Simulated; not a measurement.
# Ba6Bi6Na6, a composed functional: a self-consistent calculation at fixed positions

Program: an electronic-structure code (development build), plane waves with its own PAW datasets. The cell is a crystal's, with a point defect. It was generated, and needn't be a real material.

## Input

Lengths are in Å, energies in eV and positions fractional. Keys for the starting density, mixing and convergence are left out.

```yaml
crystal:
  lattice:
    - [4.289921, 7.428838, 0.017909]
    - [-4.300415, 7.447151, 5.128479]
    - [4.288428, -7.415721, 5.072433]
  atoms:
    - { symbol: Ba, position: [0.425163, 0.786825, 0.214861] }
    - { symbol: Ba, position: [0.415199, 0.292069, 0.702592] }
    - { symbol: Ba, position: [0.575272, 0.991774, 0.990248] }
    - { symbol: Ba, position: [0.58131, 0.495294, 0.503821] }
    - { symbol: Ba, position: [0.998007, 0.709539, 0.294526] }
    - { symbol: Bi, position: [0.98988, 0.201042, 0.783494] }
    - { symbol: Bi, position: [0.004091, 2.0e-06, 0.004849] }
    - { symbol: Bi, position: [0.000353, 0.501643, 0.504049] }
    - { symbol: Na, position: [0.239601, 0.249124, 0.249903] }
    - { symbol: Na, position: [0.241125, 0.746446, 0.747041] }
    - { symbol: Na, position: [4.6e-05, 0.126546, 0.369883] }
    - { symbol: Na, position: [0.995883, 0.631835, 0.873028] }
    - { symbol: Na, position: [0.752685, 0.374449, 0.126766] }
    - { symbol: Na, position: [0.756754, 0.865022, 0.628483] }
    - { symbol: Ba, position: [0.666278, 0.078451, 0.41144] }
    - { symbol: Bi, position: [0.670872, 0.581686, 0.92062] }
    - { symbol: Bi, position: [0.337631, 0.415489, 0.088177] }
    - { symbol: Bi, position: [0.33883, 0.911114, 0.588043] }
kpoints:
  mp_grid: { grid: [3, 2, 2], shift: [0.0, 0.0, 0.0] }
magnetization:
  spin_polarized: false
scf:
  occupations: { method: fermi_dirac, width: 0.0862 }
  lower_state_search: "off"
hamiltonian:
  pseudopotentials: { kind: paw }
  xc: { exchange: { rpw86: 0.28, b88: 0.72 }, correlation: pbesol }
basis:
  ecutwfc: 420
```

## Result

- Free energy: -119734.3876 eV per cell, -6651.9104 eV per atom (its zero depends on the PAW datasets)
- Energy extrapolated to zero smearing: -119734.2455 eV per cell
- Valence electrons: 204
- k-points at the start of the run: 8
- Spin: not polarised

Electrons near each atom are the smooth valence density's integral over a sphere (radii in Å: Ba 1.40, Bi 1.40, Na 1.40). The spheres may overlap, only waves up to 11 Å⁻¹ are summed, and the values aren't ionic charges.

| Atom | Electrons |
|---|---|
| Ba 1 | 7.39 |
| Ba 2 | 7.37 |
| Ba 3 | 7.38 |
| Ba 4 | 7.38 |
| Ba 5 | 7.38 |
| Bi 6 | 12.73 |
| Bi 7 | 12.91 |
| Bi 8 | 12.97 |
| Na 9 | 8.30 |
| Na 10 | 8.27 |
| Na 11 | 8.29 |
| Na 12 | 8.26 |
| Na 13 | 8.27 |
| Na 14 | 8.30 |
| Ba 15 | 7.49 |
| Bi 16 | 12.95 |
| Bi 17 | 12.94 |
| Bi 18 | 12.95 |

Long-wave Fourier components of the smooth valence density, as the integral over the cell of the density times exp(-iG·r), in electrons:

| h k l | d, Å | Re | Im |
|---|---|---|---|
| 0 1 0 | 8.432 | -3.34 | -0.86 |
| 0 0 1 | 8.392 | 4.81 | 7.79 |
| 0 1 -1 | 7.435 | 5.34 | -7.35 |
| 1 0 0 | 7.431 | 13.6 | -3.34 |
| 1 1 -1 | 7.430 | 4.41 | 0.63 |
| 1 1 0 | 6.579 | 1.92 | -10.8 |
| 1 0 -1 | 6.552 | 1.64 | 0.73 |
| 0 1 1 | 5.100 | -21.2 | 0.57 |
| 1 2 -1 | 4.935 | -1.26 | 6.02 |
| 1 -1 0 | 4.924 | 6.82 | 1.96 |
| 1 0 1 | 4.919 | -4.22 | 8.57 |
| 1 1 -2 | 4.907 | -8.21 | 1.83 |
| 0 2 -1 | 4.467 | -2.18 | -1.36 |
| 0 1 -2 | 4.449 | -4.02 | 7.66 |

This state isn't known to be the ground state.
